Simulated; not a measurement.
# LiZnP, a composed functional: a self-consistent calculation at fixed positions

Program: an electronic-structure code (development build), plane waves with its own PAW datasets. The cell is a slab in vacuum. It was generated, and needn't be a real material.

## Input

Lengths are in Å, energies in eV and positions fractional. Keys for the starting density, mixing and convergence are left out.

```yaml
crystal:
  lattice:
    - [4.103541, 0.0, 0.0]
    - [2.053267, -3.576116, 0.0]
    - [0.0, 0.0, 18.87578565]
  atoms:
    - { symbol: Li, position: [0.833549, 0.870681, 0.45031238] }
    - { symbol: Zn, position: [0.496425, 0.541745, 0.54968762] }
    - { symbol: P, position: [0.137743, 0.173024, 0.50127888] }
kpoints:
  mp_grid: { grid: [5, 5, 1], shift: [0.0, 0.0, 0.0] }
magnetization:
  spin_polarized: false
scf:
  occupations: { method: gaussian, width: 0.1004 }
  lower_state_search: "off"
hamiltonian:
  pseudopotentials: { kind: paw }
  xc: { exchange: { rpbe: 0.23, b88: 0.77 }, correlation: lyp }
efield:
  axis: 3
  dipole_correction: true
  amplitude: -0.072
basis:
  ecutwfc: 420
```

## Result

- Free energy: -4293.3596 eV per cell, -1431.1199 eV per atom (its zero depends on the PAW datasets)
- Energy extrapolated to zero smearing: -4293.3596 eV per cell
- Valence electrons: 20
- k-points at the start of the run: 13
- Spin: not polarised

Electrons near each atom are the smooth valence density's integral over a sphere (radii in Å: Li 1.40, Zn 1.40, P 1.39). The spheres may overlap, only waves up to 11 Å⁻¹ are summed, and the values aren't ionic charges.

| Atom | Electrons |
|---|---|
| Li 1 | 2.64 |
| Zn 2 | 11.06 |
| P 3 | 4.46 |

Long-wave Fourier components of the smooth valence density, as its integral over the cell times exp(-iG·r), in electrons:

| h k l | d, Å | Re | Im |
|---|---|---|---|
| 0 0 1 | 18.876 | -19.0 | 2.81 |
| 0 0 2 | 9.438 | 16.2 | -5.19 |
| 0 0 3 | 6.292 | -12.1 | 6.82 |
| 0 0 4 | 4.719 | 7.51 | -7.54 |
| 0 0 5 | 3.775 | -2.93 | 7.39 |
| 0 1 0 | 3.576 | -6.23 | 1.48 |
| 1 1 0 | 3.560 | 7.37 | -2.67 |
| 1 0 0 | 3.559 | -6.43 | -0.48 |
| 0 1 1 | 3.514 | 5.56 | -4.40 |
| 0 1 -1 | 3.514 | 6.16 | 1.70 |
| 1 1 1 | 3.498 | -5.73 | 5.39 |
| 1 1 -1 | 3.498 | -8.16 | -0.25 |
| 1 0 1 | 3.497 | 6.59 | -2.54 |
| 1 0 -1 | 3.497 | 5.48 | 3.52 |

This state isn't known to be the ground state.
